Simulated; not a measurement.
# CdSbNi, PBE: a self-consistent calculation at fixed positions

Program: an electronic-structure code (development build), plane waves with its own PAW datasets. The cell is a known structure type with other elements put in, then strained and with its atoms displaced. It was generated, and needn't be a real material.

## Input

Lengths are in Å, energies in eV and positions fractional. Keys for the starting density, mixing and convergence are left out.

```yaml
crystal:
  lattice:
    - [-0.05177, 3.080344, 3.119115]
    - [2.931893, 0.050643, 3.016701]
    - [2.956804, 3.002841, 0.025732]
  atoms:
    - { symbol: Cd, position: [0.407766, 0.58099, 0.477726] }
    - { symbol: Sb, position: [0.984784, 0.951889, 0.044291] }
    - { symbol: Ni, position: [0.249773, 0.276784, 0.308597] }
kpoints:
  mp_grid: { grid: [5, 5, 5], shift: [0.5, 0.5, 0.5] }
magnetization:
  spin_polarized: false
scf:
  occupations: { method: fermi_dirac }
  lower_state_search: "off"
hamiltonian:
  pseudopotentials: { kind: paw }
  xc: pbe
basis:
  ecutwfc: 420
```

## Result

- Free energy: -20577.4889 eV per cell, -6859.1630 eV per atom (its zero depends on the PAW datasets)
- Energy extrapolated to zero smearing: -20577.4697 eV per cell
- Valence electrons: 53
- k-points at the start of the run: 63
- Spin: not polarised

Electrons near each atom are the smooth valence density's integral over a sphere (radii in Å: Cd 1.40, Sb 1.40, Ni 1.38). The spheres may overlap, only waves up to 11 Å⁻¹ are summed, and the values aren't ionic charges.

| Atom | Electrons |
|---|---|
| Cd 1 | 19.15 |
| Sb 2 | 13.37 |
| Ni 3 | 18.21 |

Long-wave Fourier components of the smooth valence density, as its integral over the cell times exp(-iG·r), in electrons:

| h k l | d, Å | Re | Im |
|---|---|---|---|
| 1 0 0 | 3.567 | -2.40 | -21.9 |
| 1 1 1 | 3.486 | 2.97 | 10.6 |
| 0 0 1 | 3.449 | -10.2 | -18.3 |
| 0 1 0 | 3.412 | -5.81 | -4.26 |
| 1 1 0 | 3.052 | 8.27 | 6.75 |
| 1 0 1 | 3.014 | 6.10 | 12.2 |
| 0 1 1 | 2.969 | 9.57 | 2.37 |
| 2 1 1 | 2.191 | 23.3 | 2.95 |
| 1 0 -1 | 2.156 | 25.4 | 10.6 |
| 1 -1 0 | 2.124 | 21.5 | 9.36 |
| 1 1 2 | 2.107 | 22.1 | -6.19 |
| 1 2 1 | 2.102 | 23.2 | -7.39 |
| 0 1 -1 | 2.101 | 23.6 | -0.39 |
| 2 1 0 | 1.870 | -0.30 | 7.14 |

This state isn't known to be the ground state.
